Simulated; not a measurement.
# IAs, PBE: a self-consistent calculation at fixed positions

Program: an electronic-structure code (development build), plane waves with its own PAW datasets. The system is an isolated atom, molecule or cluster in a periodic box.

## Input

Lengths are in Å, energies in eV and positions fractional. Keys for the starting density, mixing and convergence are left out.

```yaml
crystal:
  lattice:
    - [7.188871, 0.0, 0.0]
    - [0.0, 8.410272, 0.0]
    - [0.0, 0.0, 10.046226]
  atoms:
    - { symbol: I, position: [0.375979, 0.738754, 0.985268] }
    - { symbol: As, position: [0.129465, 0.639103, 0.268007] }
kpoints:
  mp_grid: { grid: [1, 1, 1], shift: [0.0, 0.0, 0.0] }
magnetization:
  spin_polarized: false
scf:
  occupations: { method: fermi_dirac }
  lower_state_search: "off"
hamiltonian:
  pseudopotentials: { kind: paw }
  xc: pbe
basis:
  ecutwfc: 420
```

## Result

- Free energy: -12365.1185 eV per cell, -6182.5593 eV per atom (its zero depends on the PAW datasets)
- Energy extrapolated to zero smearing: -12364.9760 eV per cell
- Valence electrons: 32
- k-points at the start of the run: 1
- Spin: not polarised

Electrons near each atom are the smooth valence density's integral over a sphere (radii in Å: I 1.40, As 1.40). The spheres may overlap, only waves up to 11 Å⁻¹ are summed, and the values aren't ionic charges.

| Atom | Electrons |
|---|---|
| I 1 | 14.92 |
| As 2 | 13.35 |

Long-wave Fourier components of the smooth valence density, as its integral over the cell times exp(-iG·r), in electrons:

| h k l | d, Å | Re | Im |
|---|---|---|---|
| 0 0 1 | 10.046 | 14.6 | -12.7 |
| 0 1 0 | 8.410 | -10.0 | 26.4 |
| 1 0 0 | 7.189 | -1.58 | -20.7 |
| 0 1 1 | 6.449 | 8.70 | 22.1 |
| 0 1 -1 | 6.449 | -8.97 | 5.34 |
| 1 0 1 | 5.846 | -19.8 | -18.9 |
| 1 0 -1 | 5.846 | -2.77 | 0.66 |
| 1 1 0 | 5.465 | 12.3 | 3.39 |
| 1 -1 0 | 5.465 | -22.1 | 10.0 |
| 0 0 2 | 5.023 | 1.35 | 5.26 |
| 1 1 1 | 4.800 | 22.9 | -10.7 |
| 1 1 -1 | 4.800 | -3.02 | -9.76 |
| 1 -1 1 | 4.800 | -9.03 | 21.7 |
| 1 -1 -1 | 4.800 | -5.77 | -1.17 |

This state isn't known to be the ground state.
